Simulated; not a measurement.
# V5Ni4P4, PBEsol: a self-consistent calculation at fixed positions

Program: an electronic-structure code (development build), plane waves with its own PAW datasets. The cell is a known structure type with other elements put in, at an estimated volume. It was generated, and needn't be a real material.

## Input

Lengths are in Å, energies in eV and positions fractional. Keys for the starting density, mixing and convergence are left out.

```yaml
crystal:
  lattice:
    - [0.0, 0.0, 3.47964]
    - [4.902281, -4.902281, 1.73982]
    - [4.902281, 4.902281, -1.73982]
  atoms:
    - { symbol: V, position: [0.5, 0.0, 0.0] }
    - { symbol: V, position: [0.1303, 0.065, 0.3256] }
    - { symbol: V, position: [0.1953, 0.6744, 0.065] }
    - { symbol: V, position: [0.8697, 0.935, 0.6744] }
    - { symbol: V, position: [0.8047, 0.3256, 0.935] }
    - { symbol: Ni, position: [0.391, 0.6943, 0.4763] }
    - { symbol: Ni, position: [0.0853, 0.5237, 0.6943] }
    - { symbol: Ni, position: [0.609, 0.3057, 0.5237] }
    - { symbol: Ni, position: [0.9147, 0.4763, 0.3057] }
    - { symbol: P, position: [0.2409, 0.2011, 0.6829] }
    - { symbol: P, position: [0.442, 0.3171, 0.2011] }
    - { symbol: P, position: [0.7591, 0.7989, 0.3171] }
    - { symbol: P, position: [0.558, 0.6829, 0.7989] }
kpoints:
  mp_grid: { grid: [6, 3, 3], shift: [0.0, 0.5, 0.5] }
magnetization:
  spin_polarized: false
scf:
  occupations: { method: cold, width: 0.0207 }
  lower_state_search: "off"
hamiltonian:
  pseudopotentials: { kind: paw }
  xc: pbesol
total_charge: 1
basis:
  ecutwfc: 420
```

## Result

- Free energy: -40631.2426 eV per cell, -3125.4802 eV per atom (its zero depends on the PAW datasets)
- Energy extrapolated to zero smearing: -40631.2427 eV per cell
- Valence electrons: 156
- k-points at the start of the run: 28
- Spin: not polarised

Electrons near each atom are the smooth valence density's integral over a sphere (radii in Å: V 1.40, Ni 1.38, P 1.39). The spheres may overlap, only waves up to 11 Å⁻¹ are summed, and the values aren't ionic charges.

| Atom | Electrons |
|---|---|
| V 1 | 12.08 |
| V 2 | 12.06 |
| V 3 | 12.06 |
| V 4 | 12.06 |
| V 5 | 12.06 |
| Ni 6 | 18.24 |
| Ni 7 | 18.24 |
| Ni 8 | 18.24 |
| Ni 9 | 18.24 |
| P 10 | 5.13 |
| P 11 | 5.13 |
| P 12 | 5.13 |
| P 13 | 5.13 |

Long-wave Fourier components of the smooth valence density, as its integral over the cell times exp(-iG·r), in electrons:

| h k l | d, Å | Re | Im |
|---|---|---|---|
| 0 1 0 | 6.933 | -23.4 | 0.00 |
| 0 0 1 | 6.933 | -23.4 | 0.00 |
| 0 1 1 | 4.902 | 12.8 | 0.00 |
| 0 1 -1 | 4.902 | 12.8 | 0.00 |
| 0 2 0 | 3.466 | 9.85 | 0.00 |
| 0 0 2 | 3.466 | 9.85 | 0.00 |
| 1 0 0 | 3.279 | 7.97 | 0.00 |
| 1 0 -1 | 3.279 | 7.97 | 0.00 |
| 1 1 0 | 3.279 | 7.97 | 0.00 |
| 1 1 -1 | 3.279 | 7.97 | 0.00 |
| 0 1 2 | 3.100 | 13.3 | 0.00 |
| 0 1 -2 | 3.100 | -0.33 | 0.00 |
| 0 2 1 | 3.100 | -0.33 | 0.00 |
| 0 2 -1 | 3.100 | 13.3 | 0.00 |

This state isn't known to be the ground state.
